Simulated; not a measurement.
# Lu2In4S8, r2SCAN: a self-consistent calculation at fixed positions

Program: an electronic-structure code (development build), plane waves with its own PAW datasets. The cell is a known structure type with other elements put in, then strained and with its atoms displaced. It was generated, and needn't be a real material.

## Input

Lengths are in Å, energies in eV and positions fractional. Keys for the starting density, mixing and convergence are left out.

```yaml
crystal:
  lattice:
    - [-0.105957, 5.243578, 5.33073]
    - [5.375971, -0.050377, 5.275151]
    - [5.258023, 5.070051, 0.067571]
  atoms:
    - { symbol: Lu, position: [0.001125, 0.996103, 0.019276] }
    - { symbol: Lu, position: [0.239914, 0.260904, 0.238976] }
    - { symbol: In, position: [0.640467, 0.614919, 0.617739] }
    - { symbol: In, position: [0.113946, 0.628041, 0.632036] }
    - { symbol: In, position: [0.619358, 0.624958, 0.140831] }
    - { symbol: In, position: [0.616543, 0.131529, 0.623612] }
    - { symbol: S, position: [0.381757, 0.373534, 0.403015] }
    - { symbol: S, position: [0.407226, 0.868162, 0.84794] }
    - { symbol: S, position: [0.404833, 0.382477, 0.823957] }
    - { symbol: S, position: [0.864959, 0.432797, 0.856643] }
    - { symbol: S, position: [0.819995, 0.391162, 0.406132] }
    - { symbol: S, position: [0.84327, 0.86561, 0.869389] }
    - { symbol: S, position: [0.377238, 0.817837, 0.408178] }
    - { symbol: S, position: [0.857289, 0.864835, 0.439395] }
kpoints:
  mp_grid: { grid: [3, 3, 3], shift: [0.0, 0.5, 0.5] }
magnetization:
  spin_polarized: false
scf:
  occupations: { method: fermi_dirac, width: 0.0152 }
  lower_state_search: "off"
hamiltonian:
  pseudopotentials: { kind: paw }
  xc: r2scan
basis:
  ecutwfc: 500
```

## Result

- Free energy: -59191.9472 eV per cell, -4227.9962 eV per atom (its zero depends on the PAW datasets)
- Energy extrapolated to zero smearing: -59191.9455 eV per cell
- Valence electrons: 150
- k-points at the start of the run: 14
- Spin: not polarised

Electrons near each atom are the smooth valence density's integral over a sphere (radii in Å: Lu 1.40, In 1.40, S 1.32). The spheres may overlap, only waves up to 11 Å⁻¹ are summed, and the values aren't ionic charges.

| Atom | Electrons |
|---|---|
| Lu 1 | 22.89 |
| Lu 2 | 22.90 |
| In 3 | 11.78 |
| In 4 | 11.78 |
| In 5 | 11.66 |
| In 6 | 11.84 |
| S 7 | 5.59 |
| S 8 | 5.53 |
| S 9 | 5.64 |
| S 10 | 5.62 |
| S 11 | 5.68 |
| S 12 | 5.57 |
| S 13 | 5.59 |
| S 14 | 5.69 |

Long-wave Fourier components of the smooth valence density, as its integral over the cell times exp(-iG·r), in electrons:

| h k l | d, Å | Re | Im |
|---|---|---|---|
| 1 0 0 | 6.217 | 4.38 | -2.32 |
| 0 1 0 | 6.128 | 0.95 | -3.14 |
| 1 1 1 | 6.053 | 0.65 | 0.61 |
| 0 0 1 | 5.948 | 1.84 | -4.25 |
| 0 1 1 | 5.366 | 1.75 | -1.78 |
| 1 1 0 | 5.268 | -0.82 | 0.81 |
| 1 0 1 | 5.178 | 0.47 | -5.68 |
| 1 -1 0 | 3.808 | 39.3 | -1.74 |
| 1 2 1 | 3.765 | 39.5 | -3.61 |
| 1 0 -1 | 3.754 | 39.7 | 0.00 |
| 2 1 1 | 3.737 | 38.8 | -1.52 |
| 0 1 -1 | 3.650 | 39.0 | 0.10 |
| 1 1 2 | 3.649 | 38.6 | -0.36 |
| 1 -1 -1 | 3.263 | 24.1 | 33.5 |

This state isn't known to be the ground state.
